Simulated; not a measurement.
# SrSiSc3, a composed functional: a self-consistent calculation at fixed positions

Program: an electronic-structure code (development build), plane waves with its own PAW datasets. The cell is a known structure type with other elements put in, at an estimated volume. It was generated, and needn't be a real material.

## Input

Lengths are in Å, energies in eV and positions fractional. Keys for the starting density, mixing and convergence are left out.

```yaml
crystal:
  lattice:
    - [4.387559, 0.0, 0.0]
    - [0.0, 4.387559, 0.0]
    - [0.0, 0.0, 4.387559]
  atoms:
    - { symbol: Sr, position: [0.5, 0.5, 0.5] }
    - { symbol: Si, position: [0.0, 0.0, 0.0] }
    - { symbol: Sc, position: [0.5, 0.0, 0.0] }
    - { symbol: Sc, position: [0.0, 0.5, 0.0] }
    - { symbol: Sc, position: [0.0, 0.0, 0.5] }
kpoints:
  mp_grid: { grid: [4, 4, 4], shift: [0.5, 0.5, 0.5] }
magnetization:
  spin_polarized: false
scf:
  occupations: { method: methfessel_paxton, width: 0.0476 }
  lower_state_search: "off"
hamiltonian:
  pseudopotentials: { kind: paw }
  xc:
    exchange: { pbe: { weight: 1.0, kappa: 0.637, mu: 0.2287 } }
    correlation: pbe
basis:
  ecutwfc: 420
```

## Result

- Free energy: -10582.5410 eV per cell, -2116.5082 eV per atom (its zero depends on the PAW datasets)
- Energy extrapolated to zero smearing: -10582.5407 eV per cell
- Valence electrons: 47
- k-points at the start of the run: 4
- Spin: not polarised

Electrons near each atom are the smooth valence density's integral over a sphere (radii in Å: Sr 1.40, Si 1.40, Sc 1.40). The spheres may overlap, only waves up to 11 Å⁻¹ are summed, and the values aren't ionic charges.

| Atom | Electrons |
|---|---|
| Sr 1 | 8.39 |
| Si 2 | 4.97 |
| Sc 3 | 10.32 |
| Sc 4 | 10.32 |
| Sc 5 | 10.32 |

Long-wave Fourier components of the smooth valence density, as its integral over the cell times exp(-iG·r), in electrons:

| h k l | d, Å | Re | Im |
|---|---|---|---|
| 0 0 1 | 4.388 | 4.06 | 0.00 |
| 0 1 0 | 4.388 | 4.06 | 0.00 |
| 1 0 0 | 4.388 | 4.06 | 0.00 |
| 0 1 1 | 3.103 | -0.41 | 0.00 |
| 0 1 -1 | 3.103 | -0.41 | 0.00 |
| 1 0 1 | 3.103 | -0.41 | 0.00 |
| 1 0 -1 | 3.103 | -0.41 | 0.00 |
| 1 1 0 | 3.103 | -0.41 | 0.00 |
| 1 -1 0 | 3.103 | -0.41 | 0.00 |
| 1 1 1 | 2.533 | -19.3 | 0.00 |
| 1 1 -1 | 2.533 | -19.3 | 0.00 |
| 1 -1 1 | 2.533 | -19.3 | 0.00 |
| 1 -1 -1 | 2.533 | -19.3 | 0.00 |
| 0 0 2 | 2.194 | 17.1 | 0.00 |

This state isn't known to be the ground state.
